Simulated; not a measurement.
# AmSb, a composed functional: a self-consistent calculation at fixed positions

Program: an electronic-structure code (development build), plane waves with its own PAW datasets. The cell matches entry 1008975 of the Crystallography Open Database, at 1.036 times its volume per atom.

## Input

Lengths are in Å, energies in eV and positions fractional. Keys for the starting density, mixing and convergence are left out.

```yaml
crystal:
  lattice:
    - [0.0, 3.157157, 3.157157]
    - [3.157157, 0.0, 3.157157]
    - [3.157157, 3.157157, 0.0]
  atoms:
    - { symbol: Am, position: [0.0, 0.0, 0.0] }
    - { symbol: Sb, position: [0.5, 0.5, 0.5] }
kpoints:
  mp_grid: { grid: [5, 5, 5], shift: [0.0, 0.0, 0.0] }
magnetization:
  spin_polarized: false
scf:
  occupations: { method: fermi_dirac }
  lower_state_search: "off"
hamiltonian:
  pseudopotentials: { kind: paw }
  xc:
    exchange: { pbe: { weight: 1.0, kappa: 1.182, mu: 0.2142 } }
    correlation: lyp
basis:
  ecutwfc: 420
```

## Result

- Free energy: -22073.8434 eV per cell, -11036.9217 eV per atom (its zero depends on the PAW datasets)
- Energy extrapolated to zero smearing: -22073.4723 eV per cell
- Valence electrons: 32
- k-points at the start of the run: 10
- Spin: not polarised

Electrons near each atom are the smooth valence density's integral over a sphere (radii in Å: Am 1.40, Sb 1.40). The spheres may overlap, only waves up to 11 Å⁻¹ are summed, and the values aren't ionic charges.

| Atom | Electrons |
|---|---|
| Am 1 | 14.32 |
| Sb 2 | 13.31 |

Long-wave Fourier components of the smooth valence density, as the integral over the cell of the density times exp(-iG·r), in electrons:

| h k l | d, Å | Re | Im |
|---|---|---|---|
| 0 1 1 | 3.157 | 18.4 | 0.00 |
| 1 0 1 | 3.157 | 18.4 | 0.00 |
| 1 1 0 | 3.157 | 18.4 | 0.00 |
| 1 1 2 | 2.232 | 12.3 | 0.00 |
| 1 -1 0 | 2.232 | 12.3 | 0.00 |
| 0 1 -1 | 2.232 | 12.3 | 0.00 |
| 1 0 -1 | 2.232 | 12.3 | 0.00 |
| 1 2 1 | 2.232 | 12.3 | 0.00 |
| 2 1 1 | 2.232 | 12.3 | 0.00 |
| 0 1 2 | 1.904 | -1.23 | 0.00 |
| 0 2 1 | 1.904 | -1.23 | 0.00 |
| 1 0 2 | 1.904 | -1.23 | 0.00 |
| 1 2 0 | 1.904 | -1.23 | 0.00 |
| 1 2 2 | 1.904 | -1.23 | 0.00 |

This state isn't known to be the ground state.
